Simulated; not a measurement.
# O4PtNdBaCo2, LDA: a self-consistent calculation at fixed positions

Program: an electronic-structure code (development build), plane waves with its own PAW datasets. The cell is a crystal's, with a point defect. It was generated, and needn't be a real material.

## Input

Lengths are in Å, energies in eV and positions fractional. Keys for the starting density, mixing and convergence are left out.

```yaml
crystal:
  lattice:
    - [4.065531, 0.019921, -0.066895]
    - [0.019768, 4.060873, -0.021244]
    - [-0.12722, -0.040715, 7.69912]
  atoms:
    - { symbol: O, position: [0.99433, 0.996889, 0.496697] }
    - { symbol: O, position: [0.504455, 0.99423, 0.198584] }
    - { symbol: O, position: [0.500143, 0.001778, 0.803711] }
    - { symbol: O, position: [0.993752, 0.49753, 0.199557] }
    - { symbol: Pt, position: [0.994088, 0.50371, 0.798845] }
    - { symbol: Nd, position: [0.501321, 0.502241, 0.999025] }
    - { symbol: Ba, position: [0.504302, 0.488973, 0.499281] }
    - { symbol: Co, position: [0.00191, 0.008845, 0.245755] }
    - { symbol: Co, position: [0.009737, 0.001947, 0.755351] }
kpoints:
  mp_grid: { grid: [5, 5, 3], shift: [0.5, 0.5, 0.0] }
magnetization:
  spin_polarized: false
scf:
  occupations: { method: cold, width: 0.0303 }
  lower_state_search: "off"
hamiltonian:
  pseudopotentials: { kind: paw }
  xc: lda
basis:
  ecutwfc: 420
```

## Result

- Free energy: -37514.0020 eV per cell, -4168.2224 eV per atom (its zero depends on the PAW datasets)
- Energy extrapolated to zero smearing: -37513.9985 eV per cell
- Valence electrons: 100
- k-points at the start of the run: 38
- Spin: not polarised

Electrons near each atom are the smooth valence density's integral over a sphere (radii in Å: O 0.95, Pt 1.40, Nd 1.40, Ba 1.40, Co 1.39). The spheres may overlap, only waves up to 11 Å⁻¹ are summed, and the values aren't ionic charges.

| Atom | Electrons |
|---|---|
| O 1 | 5.58 |
| O 2 | 5.54 |
| O 3 | 5.54 |
| O 4 | 5.54 |
| Pt 5 | 17.88 |
| Nd 6 | 11.71 |
| Ba 7 | 7.37 |
| Co 8 | 16.79 |
| Co 9 | 18.05 |

Long-wave Fourier components of the smooth valence density, as its integral over the cell times exp(-iG·r), in electrons:

| h k l | d, Å | Re | Im |
|---|---|---|---|
| 0 0 1 | 7.696 | 9.66 | 10.2 |
| 1 0 0 | 4.064 | 27.7 | 0.22 |
| 0 1 0 | 4.061 | 10.8 | -0.74 |
| 0 0 2 | 3.848 | -31.9 | 5.32 |
| 1 0 -1 | 3.643 | -5.94 | -7.35 |
| 0 1 -1 | 3.607 | -9.02 | 7.88 |
| 0 1 1 | 3.576 | -10.4 | -7.00 |
| 1 0 1 | 3.546 | -4.81 | 7.14 |
| 1 1 0 | 2.886 | 14.7 | -1.87 |
| 1 -1 0 | 2.859 | 14.6 | -0.75 |
| 1 0 -2 | 2.841 | -34.2 | -2.95 |
| 0 1 -2 | 2.808 | -23.7 | 3.63 |
| 0 1 2 | 2.779 | -23.6 | -2.48 |
| 1 0 2 | 2.749 | -33.2 | 4.07 |

This state isn't known to be the ground state.
